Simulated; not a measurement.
# CrN, ωPBEh: a self-consistent calculation at fixed positions

Program: an electronic-structure code (development build), plane waves with its own PAW datasets. The cell is strained, with displaced atoms. It was generated, and needn't be a real material.

## Input

Lengths are in Å, energies in eV and positions fractional. Keys for the starting density, mixing and convergence are left out.

```yaml
crystal:
  lattice:
    - [-0.045938, 2.090158, 2.102059]
    - [2.069477, -0.047001, 2.103122]
    - [2.019318, 2.041062, 0.003157]
  atoms:
    - { symbol: Cr, position: [0.990536, 0.002191, 0.997178], spin: 3.0 }
    - { symbol: "N", position: [0.508452, 0.49311, 0.487515], spin: 0.0 }
kpoints:
  mp_grid: { grid: [4, 4, 5], shift: [0, 0, 0] }
magnetization:
  spin_polarized: true
scf:
  occupations: { method: cold, width: 0.0224 }
hamiltonian:
  pseudopotentials: { kind: paw }
  xc: wpbeh
basis:
  ecutwfc: 420
```

## Result

The hybrid ran on the mesh above. Its free energy and density were then corrected to a 7×7×7 mesh, by adding the change that a PBE run showed between the two meshes.

- Free energy: -3762.7553 eV per cell, -1881.3776 eV per atom (its zero depends on the PAW datasets)
- Valence electrons: 19
- k-points at the start of the run: 42
- Spin: collinear
- Total spin moment of the cell: about 3.1 μB

Electrons near each atom are the smooth valence density's integral over a sphere (radii in Å: Cr 1.40, N 1.02). The spheres may overlap, only waves up to 11 Å⁻¹ are summed, and the values aren't ionic charges. The spin moments are the program's own, from other spheres that don't overlap.

| Atom | Electrons | Spin moment, μB |
|---|---|---|
| Cr 1 | 13.91 | 2.49 |
| N 2 | 5.09 | 0.04 |

Long-wave Fourier components of the smooth valence density, as its integral over the cell times exp(-iG·r), in electrons:

| h k l | d, Å | Re | Im |
|---|---|---|---|
| 0 1 0 | 2.446 | 5.18 | -0.24 |
| 1 0 0 | 2.445 | 5.16 | 0.65 |
| 1 1 1 | 2.373 | 5.08 | 0.31 |
| 0 0 1 | 2.368 | 5.09 | -0.08 |
| 1 1 0 | 2.101 | 9.25 | 0.29 |
| 1 0 1 | 2.087 | 9.17 | 0.59 |
| 0 1 1 | 2.066 | 9.06 | 0.30 |
| 1 -1 0 | 1.503 | 5.54 | 0.23 |
| 2 1 1 | 1.482 | 5.36 | 0.55 |
| 0 1 -1 | 1.480 | 5.38 | -0.17 |
| 1 2 1 | 1.474 | 5.33 | 0.33 |
| 1 0 -1 | 1.472 | 5.31 | 0.05 |
| 1 1 2 | 1.435 | 5.02 | 0.47 |
| 2 0 1 | 1.275 | 2.69 | 0.47 |

This state isn't known to be the ground state. A hybrid can settle in a wrong state on a partly filled d or f shell, so these values are doubtful.
